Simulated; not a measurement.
# Zn2Fe2Sb2, RPBE: a self-consistent calculation at fixed positions

Program: an electronic-structure code (development build), plane waves with its own PAW datasets. The cell is disordered. It was generated, and needn't be a real material.

## Input

Lengths are in Å, energies in eV and positions fractional. Keys for the starting density, mixing and convergence are left out.

```yaml
crystal:
  lattice:
    - [4.649538, 1.026716, -0.117258]
    - [0.338785, 4.217797, -0.38877]
    - [-0.782609, 0.396709, 4.444503]
  atoms:
    - { symbol: Zn, position: [0.666305, 0.606532, 0.27543] }
    - { symbol: Zn, position: [0.707224, 0.502399, 0.77665] }
    - { symbol: Fe, position: [0.56629, 0.052291, 0.925134] }
    - { symbol: Fe, position: [0.205277, 0.37568, 0.503943] }
    - { symbol: Sb, position: [0.93982, 0.972532, 0.575111] }
    - { symbol: Sb, position: [0.185602, 0.576971, 0.008895] }
kpoints:
  mp_grid: { grid: [4, 5, 4], shift: [0.5, 0.5, 0.5] }
magnetization:
  spin_polarized: false
scf:
  occupations: { method: fermi_dirac }
  lower_state_search: "off"
hamiltonian:
  pseudopotentials: { kind: paw }
  xc: rpbe
basis:
  ecutwfc: 420
```

## Result

- Free energy: -28598.9120 eV per cell, -4766.4853 eV per atom (its zero depends on the PAW datasets)
- Energy extrapolated to zero smearing: -28598.8223 eV per cell
- Valence electrons: 86
- k-points at the start of the run: 40
- Spin: not polarised

Electrons near each atom are the smooth valence density's integral over a sphere (radii in Å: Zn 1.40, Fe 1.40, Sb 1.40). The spheres may overlap, only waves up to 11 Å⁻¹ are summed, and the values aren't ionic charges.

| Atom | Electrons |
|---|---|
| Zn 1 | 11.95 |
| Zn 2 | 12.19 |
| Fe 3 | 16.06 |
| Fe 4 | 16.28 |
| Sb 5 | 13.63 |
| Sb 6 | 13.73 |

Long-wave Fourier components of the smooth valence density, as its integral over the cell times exp(-iG·r), in electrons:

| h k l | d, Å | Re | Im |
|---|---|---|---|
| 1 0 0 | 4.481 | -1.21 | 4.41 |
| 0 0 1 | 4.458 | -0.17 | 11.1 |
| 0 1 0 | 4.059 | -13.1 | -0.49 |
| 1 1 0 | 3.581 | -9.86 | 12.0 |
| 1 0 -1 | 3.483 | -12.5 | 3.30 |
| 0 1 1 | 3.058 | 8.41 | 14.3 |
| 1 1 -1 | 2.953 | 2.61 | 3.40 |
| 0 1 -1 | 2.948 | -4.44 | -0.64 |
| 1 0 1 | 2.913 | -20.4 | 5.14 |
| 1 1 1 | 2.654 | -7.65 | 7.73 |
| 1 -1 0 | 2.644 | 5.50 | 6.60 |
| 1 -1 -1 | 2.414 | -29.4 | 0.07 |
| 2 1 0 | 2.265 | 28.9 | 14.2 |
| 2 0 0 | 2.240 | -10.8 | -21.9 |

This state isn't known to be the ground state.
